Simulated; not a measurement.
# Ba2YCu3O7, PBE: a self-consistent calculation at fixed positions

Program: an electronic-structure code (development build), plane waves with its own PAW datasets. The cell is a slab in vacuum. It was generated, and needn't be a real material.

## Input

Lengths are in Å, energies in eV and positions fractional. Keys for the starting density, mixing and convergence are left out.

```yaml
crystal:
  lattice:
    - [12.020637, 0.0, 0.0]
    - [-1.180048, 5.216569, 0.0]
    - [0.0, 0.0, 18.80943993]
  atoms:
    - { symbol: Ba, position: [0.191425, 0.386408, 0.46790402] }
    - { symbol: Ba, position: [0.853483, 0.226124, 0.52025742] }
    - { symbol: "Y", position: [0.539641, 0.079901, 0.55605142] }
    - { symbol: Cu, position: [0.017789, 0.782121, 0.4857046] }
    - { symbol: Cu, position: [0.352727, 0.981608, 0.44386574] }
    - { symbol: Cu, position: [0.689086, 0.652146, 0.54762362] }
    - { symbol: O, position: [0.167479, 0.871742, 0.4676701] }
    - { symbol: O, position: [0.885516, 0.736271, 0.51506476] }
    - { symbol: O, position: [0.395839, 0.720691, 0.50263046] }
    - { symbol: O, position: [0.63507, 0.866674, 0.47068987] }
    - { symbol: O, position: [0.396797, 0.230944, 0.49450019] }
    - { symbol: O, position: [0.655769, 0.341858, 0.47385875] }
    - { symbol: O, position: [0.045648, 0.052207, 0.55613426] }
kpoints:
  mp_grid: { grid: [2, 4, 1], shift: [0.5, 0.5, 0.0] }
magnetization:
  spin_polarized: false
scf:
  occupations: { method: fermi_dirac }
hamiltonian:
  pseudopotentials: { kind: paw }
  xc: pbe
basis:
  ecutwfc: 420
efield:
  axis: 3
  dipole_correction: true
  amplitude: -0.182
```

## Result

- Free energy: -39587.1437 eV per cell, -3045.1649 eV per atom (its zero depends on the PAW datasets)
- Energy extrapolated to zero smearing: -39586.9550 eV per cell
- Valence electrons: 130
- k-points at the start of the run: 4
- Spin: not polarised

Electrons near each atom are the smooth valence density's integral over a sphere (radii in Å: Ba 1.40, Y 1.40, Cu 1.40, O 0.95). The spheres may overlap, only waves up to 11 Å⁻¹ are summed, and the values aren't ionic charges.

| Atom | Electrons |
|---|---|
| Ba 1 | 7.37 |
| Ba 2 | 7.37 |
| Y 3 | 8.80 |
| Cu 4 | 19.87 |
| Cu 5 | 19.35 |
| Cu 6 | 18.29 |
| O 7 | 5.59 |
| O 8 | 5.66 |
| O 9 | 5.45 |
| O 10 | 5.37 |
| O 11 | 5.67 |
| O 12 | 5.41 |
| O 13 | 5.45 |

Long-wave Fourier components of the smooth valence density, as its integral over the cell times exp(-iG·r), in electrons:

| h k l | d, Å | Re | Im |
|---|---|---|---|
| 0 0 1 | 18.809 | -125 | -0.41 |
| 1 0 0 | 11.724 | -4.41 | 0.95 |
| 1 0 1 | 9.950 | -9.34 | -0.74 |
| 1 0 -1 | 9.950 | 16.1 | -1.35 |
| 0 0 2 | 9.405 | 110 | 1.26 |
| 1 0 2 | 7.336 | 22.8 | 0.72 |
| 1 0 -2 | 7.336 | -24.0 | 1.91 |
| 0 0 3 | 6.270 | -88.7 | -2.69 |
| 2 0 0 | 5.862 | 2.56 | -3.81 |
| 2 0 1 | 5.597 | 3.37 | 5.87 |
| 2 0 -1 | 5.597 | -9.10 | 1.02 |
| 1 0 3 | 5.529 | -34.0 | -0.97 |
| 1 0 -3 | 5.529 | 27.3 | -2.49 |
| 0 1 0 | 5.217 | 22.5 | 25.5 |

This state isn't known to be the ground state.
